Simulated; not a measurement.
# Tl2Au6Pb4, a composed functional: a self-consistent calculation at fixed positions

Program: an electronic-structure code (development build), plane waves with its own PAW datasets. The cell is a known structure type with other elements put in, at an estimated volume. It was generated, and needn't be a real material.

## Input

Lengths are in Å, energies in eV and positions fractional. Keys for the starting density, mixing and convergence are left out.

```yaml
crystal:
  lattice:
    - [5.410489, 0.0, 0.0]
    - [0.0, 6.444673, 0.0]
    - [0.0, 0.0, 8.6464]
  atoms:
    - { symbol: Tl, position: [0.25, 0.5, 0.57444] }
    - { symbol: Tl, position: [0.75, 0.5, 0.42556] }
    - { symbol: Au, position: [0.25, 0.20949, 0.78478] }
    - { symbol: Au, position: [0.25, 0.79051, 0.78478] }
    - { symbol: Au, position: [0.75, 0.79051, 0.21522] }
    - { symbol: Au, position: [0.75, 0.20949, 0.21522] }
    - { symbol: Au, position: [0.0, 0.0, 0.0] }
    - { symbol: Au, position: [0.5, 0.0, 0.0] }
    - { symbol: Pb, position: [0.25, 0.0, 0.3741] }
    - { symbol: Pb, position: [0.75, 0.0, 0.6259] }
    - { symbol: Pb, position: [0.25, 0.5, 0.1328] }
    - { symbol: Pb, position: [0.75, 0.5, 0.8672] }
kpoints:
  mp_grid: { grid: [4, 3, 2], shift: [0.5, 0.5, 0.5] }
magnetization:
  spin_polarized: false
scf:
  occupations: { method: fermi_dirac }
  lower_state_search: "off"
hamiltonian:
  pseudopotentials: { kind: paw }
  xc: { exchange: { pbe: 0.39, rpbe: 0.61 }, correlation: pbesol }
basis:
  ecutwfc: 420
```

## Result

- Free energy: -149708.0295 eV per cell, -12475.6691 eV per atom (its zero depends on the PAW datasets)
- Energy extrapolated to zero smearing: -149707.9266 eV per cell
- Valence electrons: 196
- k-points at the start of the run: 4
- Spin: not polarised

Electrons near each atom are the smooth valence density's integral over a sphere (radii in Å: Tl 1.40, Au 1.40, Pb 1.40). The spheres may overlap, only waves up to 11 Å⁻¹ are summed, and the values aren't ionic charges.

| Atom | Electrons |
|---|---|
| Tl 1 | 11.44 |
| Tl 2 | 11.44 |
| Au 3 | 17.95 |
| Au 4 | 17.95 |
| Au 5 | 17.95 |
| Au 6 | 17.95 |
| Au 7 | 18.01 |
| Au 8 | 18.01 |
| Pb 9 | 11.87 |
| Pb 10 | 11.87 |
| Pb 11 | 11.87 |
| Pb 12 | 11.87 |

Long-wave Fourier components of the smooth valence density, as its integral over the cell times exp(-iG·r), in electrons:

| h k l | d, Å | Re | Im |
|---|---|---|---|
| 0 0 1 | 8.646 | 29.1 | 0.00 |
| 0 1 0 | 6.445 | 28.8 | 0.00 |
| 0 1 1 | 5.167 | 23.6 | 0.00 |
| 0 1 -1 | 5.167 | 23.6 | 0.00 |
| 1 0 1 | 4.587 | 38.4 | 0.00 |
| 1 0 -1 | 4.587 | -38.4 | 0.00 |
| 0 0 2 | 4.323 | -15.3 | 0.00 |
| 1 1 1 | 3.737 | 6.45 | 0.00 |
| 1 1 -1 | 3.737 | -6.45 | 0.00 |
| 1 -1 1 | 3.737 | 6.45 | 0.00 |
| 1 -1 -1 | 3.737 | -6.45 | 0.00 |
| 0 1 2 | 3.590 | 6.45 | 0.00 |
| 0 1 -2 | 3.590 | 6.45 | 0.00 |
| 1 0 2 | 3.377 | 9.36 | 0.00 |

This state isn't known to be the ground state.
